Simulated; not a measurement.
# Si2ErYAl, r2SCAN: a self-consistent calculation at fixed positions

Program: an electronic-structure code (development build), plane waves with its own PAW datasets. The cell is a crystal's, with a point defect. It was generated, and needn't be a real material.

## Input

Lengths are in Å, energies in eV and positions fractional. Keys for the starting density, mixing and convergence are left out.

```yaml
crystal:
  lattice:
    - [-0.002866, 0.011771, 4.04514]
    - [4.309718, -2.885762, 2.011132]
    - [4.295424, 2.86017, -2.017225]
  atoms:
    - { symbol: Si, position: [0.811595, 0.689003, 0.299745] }
    - { symbol: Si, position: [0.185246, 0.285759, 0.709138] }
    - { symbol: Er, position: [0.512877, 0.672023, 0.76666] }
    - { symbol: "Y", position: [0.531014, 0.250007, 0.287402] }
    - { symbol: Al, position: [0.971827, 0.004436, 0.978974] }
kpoints:
  mp_grid: { grid: [5, 4, 4], shift: [0.5, 0.0, 0.5] }
magnetization:
  spin_polarized: false
scf:
  occupations: { method: methfessel_paxton, width: 0.0354 }
  lower_state_search: standard
hamiltonian:
  pseudopotentials: { kind: paw }
  xc: r2scan
basis:
  ecutwfc: 500
```

## Result

- Free energy: -17777.7848 eV per cell, -3555.5570 eV per atom (its zero depends on the PAW datasets)
- Energy extrapolated to zero smearing: -17777.7838 eV per cell
- Valence electrons: 44
- k-points at the start of the run: 40
- Spin: not polarised

Electrons near each atom are the smooth valence density's integral over a sphere (radii in Å: Si 1.40, Er 1.40, Y 1.40, Al 1.40). The spheres may overlap, only waves up to 11 Å⁻¹ are summed, and the values aren't ionic charges.

| Atom | Electrons |
|---|---|
| Si 1 | 3.50 |
| Si 2 | 3.57 |
| Er 3 | 20.06 |
| Y 4 | 8.93 |
| Al 5 | 2.16 |

Long-wave Fourier components of the smooth valence density, as its integral over the cell times exp(-iG·r), in electrons:

| h k l | d, Å | Re | Im |
|---|---|---|---|
| 0 1 0 | 4.798 | -8.46 | 8.02 |
| 0 0 1 | 4.772 | 0.29 | 10.7 |
| 0 1 1 | 4.303 | -17.6 | -4.51 |
| 1 0 -1 | 3.663 | -2.64 | 9.77 |
| 1 1 0 | 3.659 | 5.23 | -8.79 |
| 1 0 0 | 3.319 | -19.2 | 2.57 |
| 1 1 -1 | 3.301 | -17.9 | -7.76 |
| 0 1 -1 | 2.879 | 15.3 | 8.82 |
| 1 -1 -1 | 2.634 | 17.0 | -5.78 |
| 1 1 1 | 2.622 | 17.2 | 2.18 |
| 1 2 0 | 2.622 | 13.0 | 9.54 |
| 1 0 -2 | 2.616 | 17.7 | 2.90 |
| 0 2 1 | 2.574 | 10.7 | -4.22 |
| 0 1 2 | 2.561 | 5.34 | -8.61 |

This state isn't known to be the ground state.
